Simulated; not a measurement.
# CaI2, PBE: a self-consistent calculation at fixed positions

Program: an electronic-structure code (development build), plane waves with its own PAW datasets. The system is an isolated atom, molecule or cluster in a periodic box.

## Input

Lengths are in Å, energies in eV and positions fractional. Keys for the starting density, mixing and convergence are left out.

```yaml
crystal:
  lattice:
    - [15.789153, 0.0, 0.0]
    - [0.0, 14.515431, 0.0]
    - [0.0, 0.0, 12.335192]
  atoms:
    - { symbol: Ca, position: [0.499731776, 0.502992064, 0.505357101] }
    - { symbol: I, position: [0.644454443, 0.386744497, 0.544898599] }
    - { symbol: I, position: [0.355545557, 0.613255503, 0.455101401] }
kpoints:
  mp_grid: { grid: [1, 1, 1], shift: [0.0, 0.0, 0.0] }
magnetization:
  spin_polarized: false
scf:
  occupations: { method: fermi_dirac }
  lower_state_search: "off"
hamiltonian:
  pseudopotentials: { kind: paw }
  xc: pbe
basis:
  ecutwfc: 420
```

## Result

- Free energy: -16845.3560 eV per cell, -5615.1187 eV per atom (its zero depends on the PAW datasets)
- Energy extrapolated to zero smearing: -16845.3560 eV per cell
- Valence electrons: 44
- k-points at the start of the run: 1
- Spin: not polarised

Electrons near each atom are the smooth valence density's integral over a sphere (radii in Å: Ca 1.40, I 1.40). The spheres may overlap, only waves up to 11 Å⁻¹ are summed, and the values aren't ionic charges.

| Atom | Electrons |
|---|---|
| Ca 1 | 8.35 |
| I 2 | 15.11 |
| I 3 | 15.11 |

Long-wave Fourier components of the smooth valence density, as its integral over the cell times exp(-iG·r), in electrons:

| h k l | d, Å | Re | Im |
|---|---|---|---|
| 1 0 0 | 15.789 | -29.9 | -0.01 |
| 0 1 0 | 14.515 | -34.6 | 0.16 |
| 0 0 1 | 12.335 | -41.0 | 0.29 |
| 1 1 0 | 10.686 | 41.2 | -0.15 |
| 1 -1 0 | 10.686 | 7.18 | 0.17 |
| 1 0 1 | 9.720 | 20.9 | -0.27 |
| 1 0 -1 | 9.720 | 35.2 | 0.30 |
| 0 1 1 | 9.400 | 38.2 | -0.44 |
| 0 1 -1 | 9.400 | 26.4 | 0.13 |
| 1 1 1 | 8.077 | -36.7 | 0.42 |
| 1 1 -1 | 8.077 | -40.2 | -0.14 |
| 1 -1 1 | 8.077 | 1.85 | 0.10 |
| 1 -1 -1 | 8.077 | -15.9 | -0.44 |
| 2 0 0 | 7.895 | 0.80 | 0.03 |

This state isn't known to be the ground state.
